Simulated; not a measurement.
# NdCo5, PBE: a self-consistent calculation at fixed positions

Program: an electronic-structure code (development build), plane waves with its own PAW datasets. The cell matches entry 1523965 of the Crystallography Open Database, at 1.035 times its volume per atom.

## Input

Lengths are in Å, energies in eV and positions fractional. Keys for the starting density, mixing and convergence are left out.

```yaml
crystal:
  lattice:
    - [5.08367883, 0.0, 0.0]
    - [-2.54183941, 4.40259129, 0.0]
    - [0.0, 0.0, 4.01556008]
  atoms:
    - { symbol: Nd, position: [0.0, 0.0, 0.0], spin: 3.0 }
    - { symbol: Co, position: [0.5, 0.0, 0.5], spin: -3.0 }
    - { symbol: Co, position: [0.5, 0.5, 0.5], spin: 3.0 }
    - { symbol: Co, position: [0.0, 0.5, 0.5], spin: -3.0 }
    - { symbol: Co, position: [0.3333, 0.6667, 0.0], spin: 3.0 }
    - { symbol: Co, position: [0.6666, 0.3333, 0.0], spin: -3.0 }
kpoints:
  mp_grid: { grid: [4, 4, 5], shift: [0.0, 0.0, 0.0] }
magnetization:
  spin_polarized: true
scf:
  occupations: { method: gaussian, width: 0.0208 }
hamiltonian:
  pseudopotentials: { kind: paw }
  xc: pbe
basis:
  ecutwfc: 420
```

## Result

- Free energy: -32962.0234 eV per cell, -5493.6706 eV per atom (its zero depends on the PAW datasets)
- Energy extrapolated to zero smearing: -32962.0224 eV per cell
- Valence electrons: 99
- k-points at the start of the run: 42 (the crystal's symmetry wasn't imposed)
- Spin: collinear
- Total spin moment of the cell: about -4.2 μB

Electrons near each atom are the smooth valence density's integral over a sphere (radii in Å: Nd 1.40, Co 1.39). The spheres may overlap, only waves up to 11 Å⁻¹ are summed, and the values aren't ionic charges. The spin moments are the program's own, from other spheres that don't overlap.

| Atom | Electrons | Spin moment, μB |
|---|---|---|
| Nd 1 | 11.65 | 3.31 |
| Co 2 | 16.78 | -1.66 |
| Co 3 | 16.78 | -1.66 |
| Co 4 | 16.78 | -1.66 |
| Co 5 | 16.74 | -1.69 |
| Co 6 | 16.74 | -1.69 |

Long-wave Fourier components of the smooth valence density, as its integral over the cell times exp(-iG·r), in electrons:

| h k l | d, Å | Re | Im |
|---|---|---|---|
| 1 0 0 | 4.403 | -19.7 | 0.00 |
| 1 -1 0 | 4.403 | -19.7 | 0.00 |
| 0 1 0 | 4.403 | -19.7 | 0.00 |
| 0 0 1 | 4.016 | -5.32 | 0.00 |
| 1 0 1 | 2.967 | 6.48 | 0.00 |
| 1 0 -1 | 2.967 | 6.48 | 0.00 |
| 1 -1 1 | 2.967 | 6.48 | 0.00 |
| 1 -1 -1 | 2.967 | 6.48 | 0.00 |
| 0 1 1 | 2.967 | 6.49 | 0.00 |
| 0 1 -1 | 2.967 | 6.49 | 0.00 |
| 2 -1 0 | 2.542 | 16.5 | 0.01 |
| 1 1 0 | 2.542 | 16.5 | 0.01 |
| 1 -2 0 | 2.542 | 16.5 | 0.01 |
| 2 0 0 | 2.201 | 24.5 | -0.01 |

This state isn't known to be the ground state. An open f shell has many self-consistent states, and a run often ends in a higher one.
